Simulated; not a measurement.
# Sn2P2, HSE06: a self-consistent calculation at fixed positions

Program: an electronic-structure code (development build), plane waves with its own PAW datasets. The cell is strained, with displaced atoms. It was generated, and needn't be a real material.

## Input

Lengths are in Å, energies in eV and positions fractional. Keys for the starting density, mixing and convergence are left out.

```yaml
crystal:
  lattice:
    - [-1.902454, 5.620041, 2.970964]
    - [3.703347, -0.015829, -0.034741]
    - [1.870796, 1.822104, -2.892538]
  atoms:
    - { symbol: Sn, position: [0.001682, 0.002728, 0.993471] }
    - { symbol: Sn, position: [0.499756, 0.987325, 0.488052] }
    - { symbol: P, position: [0.226796, 0.477223, 0.361659] }
    - { symbol: P, position: [0.719825, 0.4346, 0.85499] }
kpoints:
  mp_grid: { grid: [2, 4, 3], shift: [0, 0, 0] }
magnetization:
  spin_polarized: false
scf:
  occupations: { method: methfessel_paxton, width: 0.0246 }
hamiltonian:
  pseudopotentials: { kind: paw }
  xc: hse06
basis:
  ecutwfc: 420
```

## Result

The hybrid ran on the mesh above. Its free energy and density were then corrected to a 3×6×5 mesh, by adding the change that a PBE run showed between the two meshes.

- Free energy: -13568.4330 eV per cell, -3392.1082 eV per atom (its zero depends on the PAW datasets)
- Valence electrons: 38
- k-points at the start of the run: 14
- Spin: not polarised

Electrons near each atom are the smooth valence density's integral over a sphere (radii in Å: Sn 1.40, P 1.39). The spheres may overlap, only waves up to 11 Å⁻¹ are summed, and the values aren't ionic charges.

| Atom | Electrons |
|---|---|
| Sn 1 | 12.34 |
| Sn 2 | 12.40 |
| P 3 | 4.73 |
| P 4 | 4.67 |

Long-wave Fourier components of the smooth valence density, as its integral over the cell times exp(-iG·r), in electrons:

| h k l | d, Å | Re | Im |
|---|---|---|---|
| 1 0 0 | 6.320 | -0.17 | -0.17 |
| 0 0 1 | 3.396 | -0.06 | -0.25 |
| 0 1 1 | 3.183 | 0.69 | -1.36 |
| 1 -1 0 | 3.175 | -0.42 | 0.77 |
| 2 0 0 | 3.160 | 13.2 | -1.50 |
| 1 -1 -1 | 3.146 | 13.5 | -3.69 |
| 1 0 1 | 3.100 | 13.4 | 2.76 |
| 0 1 0 | 3.093 | 13.0 | -0.52 |
| 1 0 -1 | 2.894 | 17.9 | 1.59 |
| 2 -1 0 | 2.635 | 17.0 | -0.42 |
| 1 1 1 | 2.614 | 16.7 | 0.60 |
| 2 -1 -1 | 2.552 | -0.11 | 0.58 |
| 1 1 0 | 2.501 | 0.32 | -0.58 |
| 2 0 1 | 2.415 | 0.14 | -0.42 |

This state isn't known to be the ground state.
